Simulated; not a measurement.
# As2O6Ba6B2, PBE: a self-consistent calculation at fixed positions

Program: an electronic-structure code (development build), plane waves with its own PAW datasets. The cell is a slab in vacuum. It was generated, and needn't be a real material.

## Input

Lengths are in Å, energies in eV and positions fractional. Keys for the starting density, mixing and convergence are left out.

```yaml
crystal:
  lattice:
    - [5.426337, 0.0, 0.0]
    - [0.45984, -13.461047, 0.0]
    - [0.0, 0.0, 13.946968]
  atoms:
    - { symbol: As, position: [0.894561, 0.998068, 0.060606] }
    - { symbol: As, position: [0.920221, 0.501498, 0.064996] }
    - { symbol: O, position: [0.384322, 0.254578, 0.074103] }
    - { symbol: O, position: [0.131805, 0.757555, 0.246994] }
    - { symbol: O, position: [0.632262, 0.248261, 0.226588] }
    - { symbol: O, position: [0.417, 0.754869, 0.049195] }
    - { symbol: O, position: [0.181919, 0.240505, 0.226164] }
    - { symbol: O, position: [0.687169, 0.742292, 0.23999] }
    - { symbol: Ba, position: [0.899414, 0.098629, 0.293524] }
    - { symbol: Ba, position: [0.399038, 0.592587, 0.182951] }
    - { symbol: Ba, position: [0.907851, 0.396852, 0.286877] }
    - { symbol: Ba, position: [0.402419, 0.898495, 0.174733] }
    - { symbol: B, position: [0.911929, 0.741791, 0.286672] }
    - { symbol: B, position: [0.41504, 0.246693, 0.175752] }
    - { symbol: Ba, position: [0.887565, 0.246837, 0.06214] }
    - { symbol: Ba, position: [0.911864, 0.743051, 0.059409] }
kpoints:
  mp_grid: { grid: [4, 2, 1], shift: [0.5, 0.0, 0.0] }
magnetization:
  spin_polarized: false
scf:
  occupations: { method: fermi_dirac }
  lower_state_search: "off"
hamiltonian:
  pseudopotentials: { kind: paw }
  xc: pbe
basis:
  ecutwfc: 420
```

## Result

- Free energy: -49137.2346 eV per cell, -3071.0772 eV per atom (its zero depends on the PAW datasets)
- Energy extrapolated to zero smearing: -49137.0590 eV per cell
- Valence electrons: 132
- k-points at the start of the run: 4
- Spin: not polarised

Electrons near each atom are the smooth valence density's integral over a sphere (radii in Å: As 1.40, O 0.95, Ba 1.40, B 1.15). The spheres may overlap, only waves up to 11 Å⁻¹ are summed, and the values aren't ionic charges.

| Atom | Electrons |
|---|---|
| As 1 | 13.83 |
| As 2 | 13.87 |
| O 3 | 5.74 |
| O 4 | 5.82 |
| O 5 | 5.84 |
| O 6 | 5.50 |
| O 7 | 5.76 |
| O 8 | 5.77 |
| Ba 9 | 7.35 |
| Ba 10 | 7.36 |
| Ba 11 | 7.35 |
| Ba 12 | 7.38 |
| B 13 | 4.34 |
| B 14 | 4.85 |
| Ba 15 | 7.37 |
| Ba 16 | 7.38 |

Long-wave Fourier components of the smooth valence density, as its integral over the cell times exp(-iG·r), in electrons:

| h k l | d, Å | Re | Im |
|---|---|---|---|
| 0 0 1 | 13.947 | 62.5 | -86.8 |
| 0 1 0 | 13.461 | -0.06 | 0.13 |
| 0 1 1 | 9.686 | -1.52 | 4.93 |
| 0 1 -1 | 9.686 | 1.56 | 3.93 |
| 0 0 2 | 6.973 | -10.4 | -49.1 |
| 0 2 0 | 6.731 | -17.5 | -0.97 |
| 0 1 2 | 6.192 | 4.93 | 3.74 |
| 0 1 -2 | 6.192 | -3.21 | 2.26 |
| 0 2 1 | 6.062 | -1.21 | 18.4 |
| 0 2 -1 | 6.062 | 0.66 | -17.5 |
| 1 0 0 | 5.423 | 23.9 | 15.6 |
| 1 1 0 | 5.091 | 3.18 | -4.28 |
| 1 0 1 | 5.054 | 18.8 | -1.87 |
| 1 0 -1 | 5.054 | 6.00 | 18.5 |

This state isn't known to be the ground state.
